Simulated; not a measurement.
# Sn2FeLa6, a composed functional: a self-consistent calculation at fixed positions

Program: an electronic-structure code (development build), plane waves with its own PAW datasets. The cell is a known structure type with other elements put in, then strained and with its atoms displaced. It was generated, and needn't be a real material.

## Input

Lengths are in Å, energies in eV and positions fractional. Keys for the starting density, mixing and convergence are left out.

```yaml
crystal:
  lattice:
    - [4.243523, 7.159612, -0.064026]
    - [-4.401928, 7.251067, 0.157629]
    - [-0.113061, 0.027565, 4.354398]
  atoms:
    - { symbol: Sn, position: [0.36477, 0.338234, 0.007389] }
    - { symbol: Sn, position: [0.727532, 0.644322, 0.050615] }
    - { symbol: Fe, position: [0.977313, 0.0545, 0.49403] }
    - { symbol: La, position: [0.622595, 0.391003, 0.41262] }
    - { symbol: La, position: [0.395241, 0.023166, 0.518282] }
    - { symbol: La, position: [0.00945, 0.587118, 0.481374] }
    - { symbol: La, position: [0.233857, 0.772756, 0.070718] }
    - { symbol: La, position: [0.757544, 0.011579, 0.050235] }
    - { symbol: La, position: [0.999533, 0.25875, 0.022684] }
kpoints:
  mp_grid: { grid: [1, 1, 3], shift: [0, 0, 0] }
magnetization:
  spin_polarized: false
scf:
  occupations: { method: fermi_dirac }
hamiltonian:
  pseudopotentials: { kind: paw }
  xc:
    exchange: pbe
    correlation: pbe
    exx: { coeff: 0.113, omega: 0.303 }
basis:
  ecutwfc: 420
```

## Result

The hybrid ran on the mesh above. Its free energy and density were then corrected to a 3×3×4 mesh, by adding the change that a PBE run showed between the two meshes.

- Free energy: -54045.4616 eV per cell, -6005.0513 eV per atom (its zero depends on the PAW datasets)
- Valence electrons: 110
- k-points at the start of the run: 2
- Spin: not polarised

Electrons near each atom are the smooth valence density's integral over a sphere (radii in Å: Sn 1.40, Fe 1.40, La 1.40). The spheres may overlap, only waves up to 11 Å⁻¹ are summed, and the values aren't ionic charges.

| Atom | Electrons |
|---|---|
| Sn 1 | 12.44 |
| Sn 2 | 12.49 |
| Fe 3 | 15.65 |
| La 4 | 8.33 |
| La 5 | 8.19 |
| La 6 | 8.29 |
| La 7 | 8.25 |
| La 8 | 8.36 |
| La 9 | 8.42 |

Long-wave Fourier components of the smooth valence density, as its integral over the cell times exp(-iG·r), in electrons:

| h k l | d, Å | Re | Im |
|---|---|---|---|
| 0 1 0 | 7.477 | 3.81 | -9.05 |
| 1 0 0 | 7.339 | 10.7 | 5.53 |
| 1 1 0 | 7.204 | 5.73 | -0.50 |
| 0 0 1 | 4.350 | 7.25 | -13.5 |
| 1 -1 0 | 4.318 | 15.5 | -3.51 |
| 1 2 0 | 4.235 | 19.6 | -9.29 |
| 2 1 0 | 4.160 | 18.7 | -8.29 |
| 0 1 1 | 3.845 | -12.5 | 6.47 |
| 1 0 -1 | 3.805 | -16.6 | 0.68 |
| 1 1 1 | 3.744 | -12.7 | 1.02 |
| 0 2 0 | 3.738 | 6.90 | -8.60 |
| 1 1 -1 | 3.704 | -11.4 | 8.27 |
| 1 0 1 | 3.682 | -7.61 | 0.67 |
| 0 1 -1 | 3.680 | -16.2 | 0.36 |

This state isn't known to be the ground state.
